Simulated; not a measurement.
# Te2Cl2Cu6S6Ge, RPBE: a self-consistent calculation at fixed positions

Program: an electronic-structure code (development build), plane waves with its own PAW datasets. The cell is a crystal's, with a point defect. It was generated, and needn't be a real material.

## Input

Lengths are in Å, energies in eV and positions fractional. Keys for the starting density, mixing and convergence are left out.

```yaml
crystal:
  lattice:
    - [7.188701, 4.432149, 6.757599]
    - [-3.566346, 2.176077, 3.373585]
    - [-0.020636, -4.354615, 3.35319]
  atoms:
    - { symbol: Te, position: [0.138579, 0.2353, 0.252973], spin: 0.0 }
    - { symbol: Te, position: [0.630788, 0.25564, 0.239391], spin: 0.0 }
    - { symbol: Cl, position: [0.258154, 0.60449, 0.585089], spin: 0.0 }
    - { symbol: Cl, position: [0.812487, 0.568348, 0.559022], spin: 0.0 }
    - { symbol: Cu, position: [0.389843, 0.154982, 0.781679], spin: 1.0 }
    - { symbol: Cu, position: [0.89631, 0.199615, 0.805017], spin: 1.0 }
    - { symbol: Cu, position: [0.377676, 0.766733, 0.207743], spin: 1.0 }
    - { symbol: Cu, position: [0.858657, 0.794267, 0.231638], spin: 1.0 }
    - { symbol: Cu, position: [0.092332, 0.786895, 0.781502], spin: 1.0 }
    - { symbol: Cu, position: [0.611877, 0.764732, 0.744819], spin: 1.0 }
    - { symbol: S, position: [0.469331, 0.44794, 0.972534], spin: 0.0 }
    - { symbol: S, position: [0.988727, 0.464342, 0.979719], spin: 0.0 }
    - { symbol: S, position: [0.460994, 0.00442, 0.48506], spin: 0.0 }
    - { symbol: S, position: [0.979984, 0.954795, 0.465133], spin: 0.0 }
    - { symbol: S, position: [0.259088, 0.996818, 0.968549], spin: 0.0 }
    - { symbol: S, position: [0.733455, 0.967743, 0.997902], spin: 0.0 }
    - { symbol: Ge, position: [0.852029, 0.267928, 0.171636], spin: 0.0 }
kpoints:
  mp_grid: { grid: [2, 4, 4], shift: [0.5, 0.5, 0.5] }
magnetization:
  spin_polarized: true
scf:
  occupations: { method: fermi_dirac }
hamiltonian:
  pseudopotentials: { kind: paw }
  xc: rpbe
basis:
  ecutwfc: 420
```

## Result

- Free energy: -65654.4991 eV per cell, -3862.0294 eV per atom (its zero depends on the PAW datasets)
- Energy extrapolated to zero smearing: -65654.4094 eV per cell
- Valence electrons: 210
- k-points at the start of the run: 16
- Spin: collinear, with every site's spin moment under 0.01 μB

Electrons near each atom are the smooth valence density's integral over a sphere (radii in Å: Te 1.40, Cl 1.28, Cu 1.40, S 1.32, Ge 1.40). The spheres may overlap, only waves up to 11 Å⁻¹ are summed, and the values aren't ionic charges.

| Atom | Electrons |
|---|---|
| Te 1 | 14.14 |
| Te 2 | 14.33 |
| Cl 3 | 6.30 |
| Cl 4 | 6.38 |
| Cu 5 | 19.51 |
| Cu 6 | 19.03 |
| Cu 7 | 18.73 |
| Cu 8 | 19.28 |
| Cu 9 | 18.65 |
| Cu 10 | 18.32 |
| S 11 | 5.44 |
| S 12 | 5.74 |
| S 13 | 5.69 |
| S 14 | 5.54 |
| S 15 | 5.90 |
| S 16 | 5.84 |
| Ge 17 | 13.79 |

Long-wave Fourier components of the smooth valence density, as its integral over the cell times exp(-iG·r), in electrons:

| h k l | d, Å | Re | Im |
|---|---|---|---|
| 1 0 0 | 10.730 | 9.10 | 11.1 |
| 0 0 1 | 5.479 | 24.0 | 2.49 |
| 2 0 0 | 5.365 | 6.59 | 30.5 |
| 0 1 0 | 5.324 | 26.3 | 4.49 |
| 1 1 0 | 5.001 | 5.47 | -11.5 |
| 1 0 1 | 4.975 | 14.3 | -1.01 |
| 1 0 -1 | 4.789 | -6.99 | 6.93 |
| 1 -1 0 | 4.566 | -8.71 | 2.88 |
| 2 1 0 | 4.015 | 17.4 | 9.81 |
| 0 1 1 | 3.936 | -2.37 | -3.12 |
| 2 0 1 | 3.926 | 18.5 | 31.7 |
| 1 1 1 | 3.844 | 7.70 | -15.3 |
| 2 0 -1 | 3.746 | -15.3 | -7.71 |
| 0 1 -1 | 3.710 | 11.1 | -19.2 |

This state isn't known to be the ground state.
